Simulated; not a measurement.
# Fe6Ge6Mg, a composed functional: a self-consistent calculation at fixed positions

Program: an electronic-structure code (development build), plane waves with its own PAW datasets. The cell is strained, with displaced atoms. It was generated, and needn't be a real material.

## Input

Lengths are in Å, energies in eV and positions fractional. Keys for the starting density, mixing and convergence are left out.

```yaml
crystal:
  lattice:
    - [2.508068, 4.331446, -0.009077]
    - [-2.567739, 4.365897, -0.017657]
    - [0.013622, -0.024506, 8.14301]
  atoms:
    - { symbol: Fe, position: [0.441767, 0.538114, 0.23673] }
    - { symbol: Fe, position: [0.498151, 0.050116, 0.257173] }
    - { symbol: Fe, position: [0.005913, 0.500988, 0.268191] }
    - { symbol: Fe, position: [0.950474, 0.519754, 0.760401] }
    - { symbol: Fe, position: [0.495545, 0.071291, 0.759433] }
    - { symbol: Fe, position: [0.436623, 0.525747, 0.742116] }
    - { symbol: Ge, position: [0.325874, 0.342333, 0.987682] }
    - { symbol: Ge, position: [0.686708, 0.689327, 0.987033] }
    - { symbol: Mg, position: [0.986876, 0.995319, 0.956746] }
    - { symbol: Ge, position: [0.982157, 0.023206, 0.308244] }
    - { symbol: Ge, position: [0.959732, 0.97785, 0.674119] }
    - { symbol: Ge, position: [0.342325, 0.310708, 0.518759] }
    - { symbol: Ge, position: [0.674337, 0.692453, 0.50411] }
kpoints:
  mp_grid: { grid: [4, 4, 3], shift: [0.0, 0.5, 0.0] }
magnetization:
  spin_polarized: false
scf:
  occupations: { method: gaussian, width: 0.0353 }
  lower_state_search: "off"
hamiltonian:
  pseudopotentials: { kind: paw }
  xc: { exchange: { slater: 0.39, rpbe: 0.61 }, correlation: lda }
basis:
  ecutwfc: 420
```

## Result

- Free energy: -54516.5806 eV per cell, -4193.5831 eV per atom (its zero depends on the PAW datasets)
- Energy extrapolated to zero smearing: -54516.5721 eV per cell
- Valence electrons: 190
- k-points at the start of the run: 24
- Spin: not polarised

Electrons near each atom are the smooth valence density's integral over a sphere (radii in Å: Fe 1.40, Ge 1.40, Mg 1.40). The spheres may overlap, only waves up to 11 Å⁻¹ are summed, and the values aren't ionic charges.

| Atom | Electrons |
|---|---|
| Fe 1 | 15.96 |
| Fe 2 | 16.07 |
| Fe 3 | 16.08 |
| Fe 4 | 16.31 |
| Fe 5 | 16.59 |
| Fe 6 | 16.31 |
| Ge 7 | 13.43 |
| Ge 8 | 13.29 |
| Mg 9 | 9.13 |
| Ge 10 | 13.08 |
| Ge 11 | 13.28 |
| Ge 12 | 13.35 |
| Ge 13 | 13.10 |

Long-wave Fourier components of the smooth valence density, as the integral over the cell of the density times exp(-iG·r), in electrons:

| h k l | d, Å | Re | Im |
|---|---|---|---|
| 0 0 1 | 8.143 | -1.74 | 6.00 |
| 0 1 0 | 4.410 | -16.4 | -1.61 |
| 1 0 0 | 4.358 | -16.3 | -1.18 |
| 1 1 0 | 4.348 | -23.3 | 20.3 |
| 0 0 2 | 4.071 | -42.5 | 6.89 |
| 0 1 -1 | 3.887 | -2.09 | 1.67 |
| 0 1 1 | 3.868 | -4.17 | 0.47 |
| 1 1 -1 | 3.845 | 5.39 | 0.68 |
| 1 0 -1 | 3.842 | 3.72 | -0.56 |
| 1 0 1 | 3.842 | -5.38 | -1.78 |
| 1 1 1 | 3.826 | -4.88 | -0.60 |
| 0 1 -2 | 3.000 | -0.21 | 1.17 |
| 0 1 2 | 2.983 | 2.69 | 7.14 |
| 1 1 -2 | 2.981 | -12.2 | -2.91 |

This state isn't known to be the ground state. Spin polarisation was switched off, and a magnetic state may lie much lower.
